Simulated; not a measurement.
# Ga4P4, B3LYP: a self-consistent calculation at fixed positions

Program: an electronic-structure code (development build), plane waves with its own PAW datasets. The cell is strained, with displaced atoms. It was generated, and needn't be a real material.

## Input

Lengths are in Å, energies in eV and positions fractional. Keys for the starting density, mixing and convergence are left out.

```yaml
crystal:
  lattice:
    - [-5.374269, -0.005973, 0.010099]
    - [-0.010099, 0.020479, 5.448309]
    - [2.688058, 5.383977, 2.739584]
  atoms:
    - { symbol: Ga, position: [0.000131, 0.988086, 0.014395] }
    - { symbol: Ga, position: [0.512592, 0.494047, 0.99675] }
    - { symbol: Ga, position: [0.795212, 0.722533, 0.544296] }
    - { symbol: Ga, position: [0.270809, 0.249354, 0.475273] }
    - { symbol: P, position: [0.864739, 0.058896, 0.287412] }
    - { symbol: P, position: [0.371201, 0.732474, 0.232769] }
    - { symbol: P, position: [0.609837, 0.870561, 0.743265] }
    - { symbol: P, position: [0.14723, 0.40364, 0.751032] }
kpoints:
  mp_grid: { grid: [2, 2, 2], shift: [0, 0, 0] }
magnetization:
  spin_polarized: false
scf:
  occupations: { method: fermi_dirac, width: 0.0235 }
hamiltonian:
  pseudopotentials: { kind: paw }
  xc: b3lyp
basis:
  ecutwfc: 420
```

## Result

The hybrid ran on the mesh above. Its free energy and density were then corrected to a 4×4×4 mesh, by adding the change that a BLYP run showed between the two meshes.

- Free energy: -18206.7394 eV per cell, -2275.8424 eV per atom (its zero depends on the PAW datasets)
- Valence electrons: 72
- k-points at the start of the run: 8
- Spin: not polarised

Electrons near each atom are the smooth valence density's integral over a sphere (radii in Å: Ga 1.40, P 1.39). The spheres may overlap, only waves up to 11 Å⁻¹ are summed, and the values aren't ionic charges.

| Atom | Electrons |
|---|---|
| Ga 1 | 12.56 |
| Ga 2 | 12.29 |
| Ga 3 | 12.87 |
| Ga 4 | 12.07 |
| P 5 | 4.87 |
| P 6 | 4.87 |
| P 7 | 4.83 |
| P 8 | 4.93 |

Long-wave Fourier components of the smooth valence density, as its integral over the cell times exp(-iG·r), in electrons:

| h k l | d, Å | Re | Im |
|---|---|---|---|
| 0 0 1 | 5.371 | -0.05 | 0.67 |
| 0 1 1 | 4.874 | -2.12 | -3.55 |
| 0 1 0 | 4.844 | 0.48 | 3.00 |
| 1 0 -1 | 4.811 | 1.79 | 1.03 |
| 1 0 0 | 4.802 | 1.04 | 0.02 |
| 1 1 0 | 3.833 | -0.58 | 2.88 |
| 1 -1 -1 | 3.819 | 0.96 | 2.45 |
| 1 1 1 | 3.126 | 35.6 | -11.3 |
| 1 -1 -2 | 3.123 | 37.3 | -11.3 |
| 1 1 -1 | 3.115 | 36.9 | 6.87 |
| 1 -1 0 | 3.102 | 35.1 | 0.43 |
| 0 1 2 | 3.003 | 5.99 | -2.64 |
| 1 0 -2 | 2.983 | -5.20 | 2.67 |
| 0 1 -1 | 2.982 | 3.86 | 4.09 |

This state isn't known to be the ground state.
